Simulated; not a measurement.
# Eu2Bi4Mg4, PBE: a self-consistent calculation at fixed positions

Program: an electronic-structure code (development build), plane waves with its own PAW datasets. The cell is strained, with displaced atoms. It was generated, and needn't be a real material.

## Input

Lengths are in Å, energies in eV and positions fractional. Keys for the starting density, mixing and convergence are left out.

```yaml
crystal:
  lattice:
    - [7.33917, 4.1368, 0.093649]
    - [-2.531676, 4.28452, 0.063734]
    - [4.959988, 0.061187, 8.197785]
  atoms:
    - { symbol: Eu, position: [0.968361, 0.989749, 0.029456] }
    - { symbol: Eu, position: [0.508381, 0.51592, 0.007128] }
    - { symbol: Bi, position: [0.198002, 0.130655, 0.264902] }
    - { symbol: Bi, position: [0.702467, 0.611182, 0.243001] }
    - { symbol: Bi, position: [0.302412, 0.349143, 0.754979] }
    - { symbol: Bi, position: [0.81685, 0.897381, 0.751365] }
    - { symbol: Mg, position: [0.01456, 0.289469, 0.619634] }
    - { symbol: Mg, position: [0.514052, 0.799535, 0.611505] }
    - { symbol: Mg, position: [0.45801, 0.177495, 0.367688] }
    - { symbol: Mg, position: [0.949381, 0.647632, 0.372771] }
kpoints:
  mp_grid: { grid: [3, 4, 3], shift: [0.5, 0.5, 0.0] }
magnetization:
  spin_polarized: false
scf:
  occupations: { method: fermi_dirac }
  lower_state_search: "off"
hamiltonian:
  pseudopotentials: { kind: paw }
  xc: pbe
basis:
  ecutwfc: 420
```

## Result

- Free energy: -74805.1810 eV per cell, -7480.5181 eV per atom (its zero depends on the PAW datasets)
- Energy extrapolated to zero smearing: -74804.2171 eV per cell
- Valence electrons: 134
- k-points at the start of the run: 18
- Spin: not polarised

Electrons near each atom are the smooth valence density's integral over a sphere (radii in Å: Eu 1.40, Bi 1.40, Mg 1.40). The spheres may overlap, only waves up to 11 Å⁻¹ are summed, and the values aren't ionic charges.

| Atom | Electrons |
|---|---|
| Eu 1 | 14.69 |
| Eu 2 | 14.67 |
| Bi 3 | 12.99 |
| Bi 4 | 13.02 |
| Bi 5 | 12.93 |
| Bi 6 | 12.97 |
| Mg 7 | 8.85 |
| Mg 8 | 8.76 |
| Mg 9 | 8.81 |
| Mg 10 | 8.78 |

Long-wave Fourier components of the smooth valence density, as its integral over the cell times exp(-iG·r), in electrons:

| h k l | d, Å | Re | Im |
|---|---|---|---|
| 0 0 1 | 8.179 | 3.60 | -4.58 |
| 1 0 1 | 7.557 | 0.54 | 4.20 |
| 1 0 0 | 7.420 | 1.07 | 3.87 |
| 0 1 0 | 4.794 | 0.76 | -2.29 |
| 0 1 -1 | 4.725 | -2.13 | 0.46 |
| 1 0 2 | 4.625 | 1.37 | 0.58 |
| 1 0 -1 | 4.531 | -2.10 | 4.55 |
| 1 -1 1 | 4.323 | -10.8 | 0.44 |
| 1 1 0 | 4.244 | -11.6 | -3.10 |
| 2 0 1 | 4.211 | -15.4 | -0.07 |
| 0 0 2 | 4.090 | -17.4 | -3.54 |
| 1 -1 0 | 3.839 | 51.8 | 0.58 |
| 1 1 1 | 3.820 | 16.4 | 8.39 |
| 1 -1 2 | 3.804 | 17.3 | 1.85 |

This state isn't known to be the ground state.
